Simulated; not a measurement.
# Ir4Sn4H4PtNa2, r2SCAN: a self-consistent calculation at fixed positions

Program: an electronic-structure code (development build), plane waves with its own PAW datasets. The cell is a stack of two films. It was generated, and needn't be a real material.

## Input

Lengths are in Å, energies in eV and positions fractional. Keys for the starting density, mixing and convergence are left out.

```yaml
crystal:
  lattice:
    - [5.059527, 0.09766, -0.047064]
    - [-0.13093, 5.053085, 0.048397]
    - [-0.086266, 0.084991, 9.362307]
  atoms:
    - { symbol: Ir, position: [0.324922, 0.187345, 0.053389] }
    - { symbol: Ir, position: [0.81053, 0.490704, 0.510348] }
    - { symbol: Ir, position: [0.118728, 0.690528, 0.227428] }
    - { symbol: Ir, position: [0.620506, 0.993222, 0.343311] }
    - { symbol: Sn, position: [0.622554, 0.485311, 0.22443] }
    - { symbol: Sn, position: [0.115612, 0.194832, 0.33925] }
    - { symbol: Sn, position: [0.820154, 0.991815, 0.061037] }
    - { symbol: Sn, position: [0.321196, 0.683235, 0.512221] }
    - { symbol: H, position: [0.113569, 0.170481, 0.665072] }
    - { symbol: H, position: [0.833038, 0.456171, 0.88673] }
    - { symbol: H, position: [0.613561, 0.680972, 0.724597] }
    - { symbol: H, position: [0.410818, 0.887213, 0.88861] }
    - { symbol: Pt, position: [0.622228, 0.676688, 0.886804] }
    - { symbol: Na, position: [0.621881, 0.168026, 0.693797] }
    - { symbol: Na, position: [0.115067, 0.673698, 0.692475] }
kpoints:
  mp_grid: { grid: [4, 4, 2], shift: [0.0, 0.5, 0.0] }
magnetization:
  spin_polarized: false
scf:
  occupations: { method: fermi_dirac }
  lower_state_search: "off"
hamiltonian:
  pseudopotentials: { kind: paw }
  xc: r2scan
basis:
  ecutwfc: 500
```

## Result

- Free energy: -87519.9410 eV per cell, -5834.6627 eV per atom (its zero depends on the PAW datasets)
- Energy extrapolated to zero smearing: -87519.8396 eV per cell
- Valence electrons: 164
- k-points at the start of the run: 16
- Spin: not polarised

Electrons near each atom are the smooth valence density's integral over a sphere (radii in Å: Ir 1.40, Sn 1.40, H 0.66, Pt 1.40, Na 1.40). The spheres may overlap, only waves up to 11 Å⁻¹ are summed, and the values aren't ionic charges.

| Atom | Electrons |
|---|---|
| Ir 1 | 15.80 |
| Ir 2 | 15.97 |
| Ir 3 | 16.01 |
| Ir 4 | 15.99 |
| Sn 5 | 12.45 |
| Sn 6 | 12.43 |
| Sn 7 | 12.47 |
| Sn 8 | 12.54 |
| H 9 | 0.55 |
| H 10 | 0.76 |
| H 11 | 0.76 |
| H 12 | 0.79 |
| Pt 13 | 17.60 |
| Na 14 | 8.41 |
| Na 15 | 9.11 |

Long-wave Fourier components of the smooth valence density, as its integral over the cell times exp(-iG·r), in electrons:

| h k l | d, Å | Re | Im |
|---|---|---|---|
| 0 0 1 | 9.360 | -5.53 | -31.0 |
| 1 0 0 | 5.060 | -11.5 | 12.0 |
| 0 1 0 | 5.054 | -6.99 | 12.9 |
| 0 0 2 | 4.680 | -1.02 | 0.59 |
| 1 0 -1 | 4.485 | -1.48 | 8.55 |
| 0 1 1 | 4.482 | 5.45 | -13.0 |
| 1 0 1 | 4.418 | -16.1 | -5.87 |
| 0 1 -1 | 4.413 | 25.0 | 6.40 |
| 1 -1 0 | 3.587 | -4.93 | -3.74 |
| 1 1 0 | 3.564 | -4.34 | 1.16 |
| 1 0 -2 | 3.467 | 7.68 | 12.8 |
| 0 1 2 | 3.466 | -5.59 | -0.32 |
| 1 0 2 | 3.405 | -14.7 | -8.33 |
| 0 1 -2 | 3.402 | 7.32 | -8.93 |

This state isn't known to be the ground state.
